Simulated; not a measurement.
# Pt2MoTa4P4, PBE: a self-consistent calculation at fixed positions

Program: an electronic-structure code (development build), plane waves with its own PAW datasets. The cell is a stack of two films. It was generated, and needn't be a real material.

## Input

Lengths are in Å, energies in eV and positions fractional. Keys for the starting density, mixing and convergence are left out.

```yaml
crystal:
  lattice:
    - [5.467303, 0.039511, 0.020119]
    - [0.825529, -2.958413, 0.020694]
    - [0.042042, -0.06876, 11.34589]
  atoms:
    - { symbol: Pt, position: [0.93814, 0.483789, 0.1294] }
    - { symbol: Pt, position: [0.414251, 0.223209, 0.191429] }
    - { symbol: Mo, position: [0.37564, 0.774148, 0.04502] }
    - { symbol: Ta, position: [0.409642, 0.562934, 0.427734] }
    - { symbol: Ta, position: [0.574046, 0.488978, 0.747106] }
    - { symbol: Ta, position: [0.861833, 0.86473, 0.324993] }
    - { symbol: Ta, position: [0.991428, 0.794605, 0.657392] }
    - { symbol: P, position: [0.480642, 0.009397, 0.57722] }
    - { symbol: P, position: [0.626543, 0.968615, 0.924555] }
    - { symbol: P, position: [0.908521, 0.342314, 0.490836] }
    - { symbol: P, position: [0.114037, 0.180911, 0.84308] }
kpoints:
  mp_grid: { grid: [4, 6, 2], shift: [0.0, 0.0, 0.0] }
magnetization:
  spin_polarized: false
scf:
  occupations: { method: fermi_dirac }
  lower_state_search: "off"
hamiltonian:
  pseudopotentials: { kind: paw }
  xc: pbe
basis:
  ecutwfc: 420
```

## Result

- Free energy: -72751.4249 eV per cell, -6613.7659 eV per atom (its zero depends on the PAW datasets)
- Energy extrapolated to zero smearing: -72751.2841 eV per cell
- Valence electrons: 122
- k-points at the start of the run: 28
- Spin: not polarised

Electrons near each atom are the smooth valence density's integral over a sphere (radii in Å: Pt 1.40, Mo 1.40, Ta 1.40, P 1.39). The spheres may overlap, only waves up to 11 Å⁻¹ are summed, and the values aren't ionic charges.

| Atom | Electrons |
|---|---|
| Pt 1 | 16.99 |
| Pt 2 | 17.47 |
| Mo 3 | 13.38 |
| Ta 4 | 11.44 |
| Ta 5 | 11.38 |
| Ta 6 | 11.34 |
| Ta 7 | 11.37 |
| P 8 | 5.24 |
| P 9 | 5.04 |
| P 10 | 5.10 |
| P 11 | 4.37 |

Long-wave Fourier components of the smooth valence density, as its integral over the cell times exp(-iG·r), in electrons:

| h k l | d, Å | Re | Im |
|---|---|---|---|
| 0 0 1 | 11.345 | 5.26 | -18.3 |
| 0 0 2 | 5.673 | -10.3 | -21.5 |
| 1 0 0 | 5.277 | -8.35 | -0.78 |
| 1 0 1 | 4.792 | -8.37 | -5.03 |
| 1 0 -1 | 4.777 | 0.78 | -6.58 |
| 1 0 2 | 3.871 | -7.33 | -15.2 |
| 1 0 -2 | 3.856 | 1.92 | -1.63 |
| 0 0 3 | 3.782 | -5.31 | -18.0 |
| 1 0 3 | 3.079 | 4.91 | 8.69 |
| 1 0 -3 | 3.068 | 6.70 | 1.43 |
| 0 1 0 | 2.964 | -10.8 | 6.24 |
| 1 1 0 | 2.933 | -2.84 | 5.61 |
| 0 1 1 | 2.876 | -8.30 | -2.21 |
| 0 1 -1 | 2.859 | 4.98 | -5.82 |

This state isn't known to be the ground state.
